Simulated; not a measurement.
# Sr2RuO4, r2SCAN: a self-consistent calculation at fixed positions

Program: an electronic-structure code (development build), plane waves with its own PAW datasets. The cell is strained, with displaced atoms. It was generated, and needn't be a real material.

## Input

Lengths are in Å, energies in eV and positions fractional. Keys for the starting density, mixing and convergence are left out.

```yaml
crystal:
  lattice:
    - [-0.002567, 3.835188, -0.000243]
    - [3.833473, -0.002567, 0.001562]
    - [1.91288, 1.916712, -6.315266]
  atoms:
    - { symbol: Sr, position: [0.09654, 0.135324, 0.720808] }
    - { symbol: Sr, position: [0.865224, 0.881632, 0.285561] }
    - { symbol: Ru, position: [0.479883, 0.51849, 0.021884] }
    - { symbol: O, position: [0.510407, 0.942547, 0.018647] }
    - { symbol: O, position: [0.008337, 0.478024, 0.016314] }
    - { symbol: O, position: [0.368716, 0.322913, 0.326241] }
    - { symbol: O, position: [0.632518, 0.637851, 0.685068] }
kpoints:
  mp_grid: { grid: [5, 5, 3], shift: [0.0, 0.0, 0.5] }
magnetization:
  spin_polarized: true
scf:
  occupations: { method: cold, width: 0.0135 }
hamiltonian:
  pseudopotentials: { kind: paw }
  xc: r2scan
basis:
  ecutwfc: 500
```

## Result

- Free energy: -15279.4086 eV per cell, -2182.7727 eV per atom (its zero depends on the PAW datasets)
- Energy extrapolated to zero smearing: -15279.4086 eV per cell
- Valence electrons: 60
- k-points at the start of the run: 38
- Spin: collinear
- Total spin moment of the cell: about 2.0 μB

Electrons near each atom are the smooth valence density's integral over a sphere (radii in Å: Sr 1.40, Ru 1.40, O 0.95). The spheres may overlap, only waves up to 11 Å⁻¹ are summed, and the values aren't ionic charges. The spin moments are the program's own, from other spheres that don't overlap.

| Atom | Electrons | Spin moment, μB |
|---|---|---|
| Sr 1 | 8.09 | 0.00 |
| Sr 2 | 8.15 | 0.01 |
| Ru 3 | 16.75 | 0.79 |
| O 4 | 6.06 | 0.22 |
| O 5 | 5.88 | 0.14 |
| O 6 | 5.73 | 0.07 |
| O 7 | 5.65 | 0.05 |

Long-wave Fourier components of the smooth valence density, as the integral over the cell of the density times exp(-iG·r), in electrons:

| h k l | d, Å | Re | Im |
|---|---|---|---|
| 0 0 1 | 6.316 | 16.9 | -2.89 |
| 1 0 1 | 3.670 | -9.03 | 0.96 |
| 1 0 0 | 3.670 | -9.22 | -0.22 |
| 0 1 0 | 3.669 | -8.83 | 1.26 |
| 0 1 1 | 3.667 | -9.73 | 2.82 |
| 0 0 2 | 3.158 | 3.52 | -3.95 |
| 0 1 -1 | 2.836 | -8.07 | 2.41 |
| 1 0 2 | 2.836 | -8.34 | 0.20 |
| 1 0 -1 | 2.835 | -7.09 | -3.04 |
| 0 1 2 | 2.833 | -7.61 | 5.49 |
| 1 -1 0 | 2.713 | 16.8 | 4.99 |
| 1 1 1 | 2.709 | 16.4 | -0.72 |
| 1 -1 1 | 2.493 | -5.68 | 4.46 |
| 1 -1 -1 | 2.492 | -3.54 | 4.52 |

This state isn't known to be the ground state.
